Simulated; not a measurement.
# O4Au2Al2Rh, r2SCAN: a self-consistent calculation at fixed positions

Program: an electronic-structure code (development build), plane waves with its own PAW datasets. The cell is a crystal's, with a point defect. It was generated, and needn't be a real material.

## Input

Lengths are in Å, energies in eV and positions fractional. Keys for the starting density, mixing and convergence are left out.

```yaml
crystal:
  lattice:
    - [2.987776, -0.014094, 0.004634]
    - [-1.506094, 2.528602, -0.045677]
    - [0.019845, -0.214405, 12.730187]
  atoms:
    - { symbol: O, position: [0.321208, 0.663832, 0.073889] }
    - { symbol: O, position: [0.665713, 0.319644, 0.57603] }
    - { symbol: O, position: [0.329906, 0.658283, 0.425238] }
    - { symbol: O, position: [0.666552, 0.334772, 0.924734] }
    - { symbol: Au, position: [0.34989, 0.684137, 0.253044] }
    - { symbol: Au, position: [0.659853, 0.327244, 0.750208] }
    - { symbol: Al, position: [0.999251, 0.022155, 0.000237] }
    - { symbol: Al, position: [0.01485, 0.002979, 0.4981] }
    - { symbol: Rh, position: [0.332528, 0.606773, 0.614918] }
kpoints:
  mp_grid: { grid: [7, 7, 2], shift: [0.0, 0.5, 0.0] }
magnetization:
  spin_polarized: false
scf:
  occupations: { method: fermi_dirac }
  lower_state_search: "off"
hamiltonian:
  pseudopotentials: { kind: paw }
  xc: r2scan
total_charge: -2
basis:
  ecutwfc: 500
```

## Result

- Free energy: -36056.1879 eV per cell, -4006.2431 eV per atom (its zero depends on the PAW datasets)
- Energy extrapolated to zero smearing: -36056.1503 eV per cell
- Valence electrons: 87
- k-points at the start of the run: 50
- Spin: not polarised

Electrons near each atom are the smooth valence density's integral over a sphere (radii in Å: O 0.95, Au 1.40, Al 1.40, Rh 1.40). The spheres may overlap, only waves up to 11 Å⁻¹ are summed, and the values aren't ionic charges.

| Atom | Electrons |
|---|---|
| O 1 | 5.91 |
| O 2 | 6.56 |
| O 3 | 5.92 |
| O 4 | 5.91 |
| Au 5 | 18.11 |
| Au 6 | 18.61 |
| Al 7 | 3.66 |
| Al 8 | 4.60 |
| Rh 9 | 19.27 |

Long-wave Fourier components of the smooth valence density, as its integral over the cell times exp(-iG·r), in electrons:

| h k l | d, Å | Re | Im |
|---|---|---|---|
| 0 0 1 | 12.725 | -12.7 | 11.0 |
| 0 0 2 | 6.362 | -14.7 | -14.4 |
| 0 0 3 | 4.242 | 8.46 | 11.1 |
| 0 0 4 | 3.181 | 9.51 | -3.90 |
| 1 -1 0 | 2.581 | -19.6 | 9.57 |
| 1 0 0 | 2.559 | -23.3 | -8.13 |
| 0 0 5 | 2.545 | 7.37 | -4.21 |
| 1 -1 1 | 2.539 | 18.3 | -8.34 |
| 0 1 0 | 2.520 | -23.4 | 5.72 |
| 1 -1 -1 | 2.520 | -16.1 | -6.60 |
| 1 0 -1 | 2.517 | 20.9 | 8.84 |
| 1 0 1 | 2.502 | -13.5 | 3.51 |
| 0 1 -1 | 2.489 | -14.8 | 0.87 |
| 0 1 1 | 2.457 | 24.7 | -9.15 |

This state isn't known to be the ground state.
